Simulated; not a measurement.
# Y2Ir4Si4, PBE: a self-consistent calculation at fixed positions

Program: an electronic-structure code (development build), plane waves with its own PAW datasets. The cell matches entry 1538248 of the Crystallography Open Database, at 0.992 times its volume per atom.

## Input

Lengths are in Å, energies in eV and positions fractional. Keys for the starting density, mixing and convergence are left out.

```yaml
crystal:
  lattice:
    - [-4.03949303, 4.03949303, 9.87930332]
    - [2.01974651, -2.01974651, 4.93965166]
    - [2.01974651, 2.01974651, -4.93965166]
  atoms:
    - { symbol: "Y", position: [0.0, 0.0, 0.0] }
    - { symbol: "Y", position: [0.5, 0.0, 0.0] }
    - { symbol: Ir, position: [0.375, 0.25, 0.5] }
    - { symbol: Ir, position: [0.875, 0.25, 0.5] }
    - { symbol: Ir, position: [0.125, 0.75, 0.5] }
    - { symbol: Ir, position: [0.625, 0.75, 0.5] }
    - { symbol: Si, position: [0.1875, 0.375, 0.0] }
    - { symbol: Si, position: [0.6875, 0.375, 0.0] }
    - { symbol: Si, position: [0.3125, 0.625, 0.0] }
    - { symbol: Si, position: [0.8125, 0.625, 0.0] }
kpoints:
  mp_grid: { grid: [3, 5, 6], shift: [0.0, 0.5, 0.5] }
magnetization:
  spin_polarized: false
scf:
  occupations: { method: gaussian, width: 0.0293 }
hamiltonian:
  pseudopotentials: { kind: paw }
  xc: pbe
basis:
  ecutwfc: 420
```

## Result

- Free energy: -57992.4457 eV per cell, -5799.2446 eV per atom (its zero depends on the PAW datasets)
- Energy extrapolated to zero smearing: -57992.4449 eV per cell
- Valence electrons: 106
- k-points at the start of the run: 45
- Spin: not polarised

Electrons near each atom are the smooth valence density's integral over a sphere (radii in Å: Y 1.40, Ir 1.40, Si 1.40). The spheres may overlap, only waves up to 11 Å⁻¹ are summed, and the values aren't ionic charges.

| Atom | Electrons |
|---|---|
| Y 1 | 8.91 |
| Y 2 | 8.91 |
| Ir 3 | 16.38 |
| Ir 4 | 16.38 |
| Ir 5 | 16.38 |
| Ir 6 | 16.38 |
| Si 7 | 4.18 |
| Si 8 | 4.18 |
| Si 9 | 4.18 |
| Si 10 | 4.18 |

Long-wave Fourier components of the smooth valence density, as its integral over the cell times exp(-iG·r), in electrons:

| h k l | d, Å | Re | Im |
|---|---|---|---|
| 2 1 -1 | 4.940 | -39.2 | 0.00 |
| 2 0 0 | 3.739 | 8.09 | 0.00 |
| 0 1 -1 | 3.739 | 8.09 | 0.00 |
| 0 1 0 | 3.739 | 8.09 | 0.00 |
| 2 0 -1 | 3.739 | 8.09 | 0.00 |
| 2 -1 0 | 2.856 | -24.4 | 0.00 |
| 0 0 1 | 2.856 | -24.4 | 0.00 |
| 4 1 -1 | 2.552 | 10.2 | 0.00 |
| 2 2 -2 | 2.552 | 10.2 | 0.00 |
| 2 2 -1 | 2.552 | 10.2 | 0.00 |
| 4 1 -2 | 2.552 | 10.2 | 0.00 |
| 2 1 0 | 2.473 | 39.8 | 0.00 |
| 4 0 -1 | 2.473 | 39.8 | 0.00 |
| 0 2 -1 | 2.473 | 39.8 | 0.00 |

This state isn't known to be the ground state.
